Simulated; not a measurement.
# CdIn2Te4, PBE with spin-orbit coupling: a self-consistent calculation at fixed positions

Program: an electronic-structure code (development build), plane waves with its own PAW datasets. The cell is strained, with displaced atoms. It was generated, and needn't be a real material.

## Input

Lengths are in Å, energies in eV and positions fractional. Keys for the starting density, mixing and convergence are left out.

```yaml
crystal:
  lattice:
    - [0.04581, 6.377649, -0.07943]
    - [6.271782, 0.04581, -0.013818]
    - [3.172604, 3.291101, -6.421383]
  atoms:
    - { symbol: Cd, position: [0.017299, 0.982192, 0.996682] }
    - { symbol: In, position: [0.522657, 0.483634, 0.955541] }
    - { symbol: In, position: [0.732803, 0.257115, 0.478001] }
    - { symbol: Te, position: [0.373752, 0.38035, 0.718088] }
    - { symbol: Te, position: [0.589766, 0.131573, 0.254928] }
    - { symbol: Te, position: [0.895133, 0.916883, 0.717392] }
    - { symbol: Te, position: [0.099777, 0.623618, 0.254594] }
kpoints:
  mp_grid: { grid: [3, 3, 3], shift: [0.0, 0.5, 0.5] }
magnetization:
  noncollinear: true
  spin_orbit: true
scf:
  occupations: { method: fermi_dirac }
hamiltonian:
  pseudopotentials: { kind: paw_fr }
  xc: pbe
basis:
  ecutwfc: 420
```

## Result

- Free energy: -47388.9355 eV per cell, -6769.8479 eV per atom (its zero depends on the PAW datasets)
- Energy extrapolated to zero smearing: -47388.9351 eV per cell
- Valence electrons: 110
- k-points at the start of the run: 14
- Spin: spinor wavefunctions, with every site's spin moment under 0.01 μB

Electrons near each atom are the smooth valence density's integral over a sphere (radii in Å: Cd 1.40, In 1.40, Te 1.40). The spheres may overlap, only waves up to 11 Å⁻¹ are summed, and the values aren't ionic charges.

| Atom | Electrons |
|---|---|
| Cd 1 | 18.81 |
| In 2 | 11.42 |
| In 3 | 11.64 |
| Te 4 | 14.23 |
| Te 5 | 14.19 |
| Te 6 | 14.13 |
| Te 7 | 14.20 |

Long-wave Fourier components of the smooth valence density, as its integral over the cell times exp(-iG·r), in electrons:

| h k l | d, Å | Re | Im |
|---|---|---|---|
| 0 0 1 | 6.373 | 11.2 | 1.31 |
| 1 0 1 | 5.760 | 9.81 | -11.6 |
| 1 0 0 | 5.646 | 6.40 | 8.25 |
| 0 1 1 | 5.636 | 7.95 | 11.8 |
| 0 1 0 | 5.618 | 7.61 | -12.7 |
| 1 1 1 | 4.503 | 16.3 | 4.40 |
| 1 -1 0 | 4.439 | 16.0 | -10.3 |
| 1 1 2 | 3.714 | 38.0 | -35.5 |
| 1 -1 1 | 3.667 | 21.8 | 42.5 |
| 1 1 0 | 3.643 | 33.1 | 42.9 |
| 1 -1 -1 | 3.618 | 33.4 | -50.4 |
| 1 0 2 | 3.577 | 3.02 | 4.46 |
| 0 1 2 | 3.524 | 8.29 | -9.54 |
| 0 1 -1 | 3.511 | 5.99 | 9.64 |

This state isn't known to be the ground state.
